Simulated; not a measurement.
# Ca4Cd2As4, HSE06: a self-consistent calculation at fixed positions

Program: an electronic-structure code (development build), plane waves with its own PAW datasets. The cell is a known structure type with other elements put in, at an estimated volume. It was generated, and needn't be a real material.

## Input

Lengths are in Å, energies in eV and positions fractional. Keys for the starting density, mixing and convergence are left out.

```yaml
crystal:
  lattice:
    - [4.257547, 0.0, 0.0]
    - [2.128773, -8.157616, 0.0]
    - [0.0, 0.0, -7.149452]
  atoms:
    - { symbol: Ca, position: [0.2991, 0.4018, 0.42792] }
    - { symbol: Ca, position: [0.7009, 0.5982, 0.92792] }
    - { symbol: Ca, position: [0.46511, 0.06978, 0.76894] }
    - { symbol: Ca, position: [0.53489, 0.93022, 0.26894] }
    - { symbol: Cd, position: [0.09901, 0.80198, 0.60833] }
    - { symbol: Cd, position: [0.90099, 0.19802, 0.10833] }
    - { symbol: As, position: [0.06242, 0.87516, 0.97878] }
    - { symbol: As, position: [0.93758, 0.12484, 0.47878] }
    - { symbol: As, position: [0.32034, 0.35932, 0.0047] }
    - { symbol: As, position: [0.67966, 0.64068, 0.5047] }
kpoints:
  mp_grid: { grid: [3, 1, 2], shift: [0, 0, 0] }
magnetization:
  spin_polarized: false
scf:
  occupations: { method: fermi_dirac }
hamiltonian:
  pseudopotentials: { kind: paw }
  xc: hse06
basis:
  ecutwfc: 420
```

## Result

The hybrid ran on the mesh above. Its free energy and density were then corrected to a 5×3×3 mesh, by adding the change that a PBE run showed between the two meshes.

- Free energy: -43226.1732 eV per cell, -4322.6173 eV per atom (its zero depends on the PAW datasets)
- Valence electrons: 140
- k-points at the start of the run: 4
- Spin: not polarised

Electrons near each atom are the smooth valence density's integral over a sphere (radii in Å: Ca 1.40, Cd 1.40, As 1.40). The spheres may overlap, only waves up to 11 Å⁻¹ are summed, and the values aren't ionic charges.

| Atom | Electrons |
|---|---|
| Ca 1 | 8.37 |
| Ca 2 | 8.37 |
| Ca 3 | 8.45 |
| Ca 4 | 8.45 |
| Cd 5 | 18.87 |
| Cd 6 | 18.87 |
| As 7 | 14.17 |
| As 8 | 14.17 |
| As 9 | 14.22 |
| As 10 | 14.22 |

Long-wave Fourier components of the smooth valence density, as the integral over the cell of the density times exp(-iG·r), in electrons:

| h k l | d, Å | Re | Im |
|---|---|---|---|
| 0 1 0 | 8.158 | 15.8 | 0.00 |
| 0 1 1 | 5.377 | -21.1 | -20.1 |
| 0 1 -1 | 5.377 | 21.1 | -20.1 |
| 1 1 0 | 4.120 | 20.0 | 0.00 |
| 1 0 0 | 4.120 | 20.0 | 0.00 |
| 0 2 0 | 4.079 | -16.4 | 0.00 |
| 0 0 2 | 3.575 | 45.9 | -11.5 |
| 1 1 1 | 3.569 | -8.86 | 4.92 |
| 1 1 -1 | 3.569 | 8.86 | 4.92 |
| 1 0 1 | 3.569 | 8.86 | -4.92 |
| 1 0 -1 | 3.569 | -8.86 | -4.92 |
| 0 2 1 | 3.543 | 1.21 | 18.4 |
| 0 2 -1 | 3.543 | -1.21 | 18.4 |
| 1 -1 0 | 3.352 | 21.0 | 0.00 |

This state isn't known to be the ground state.
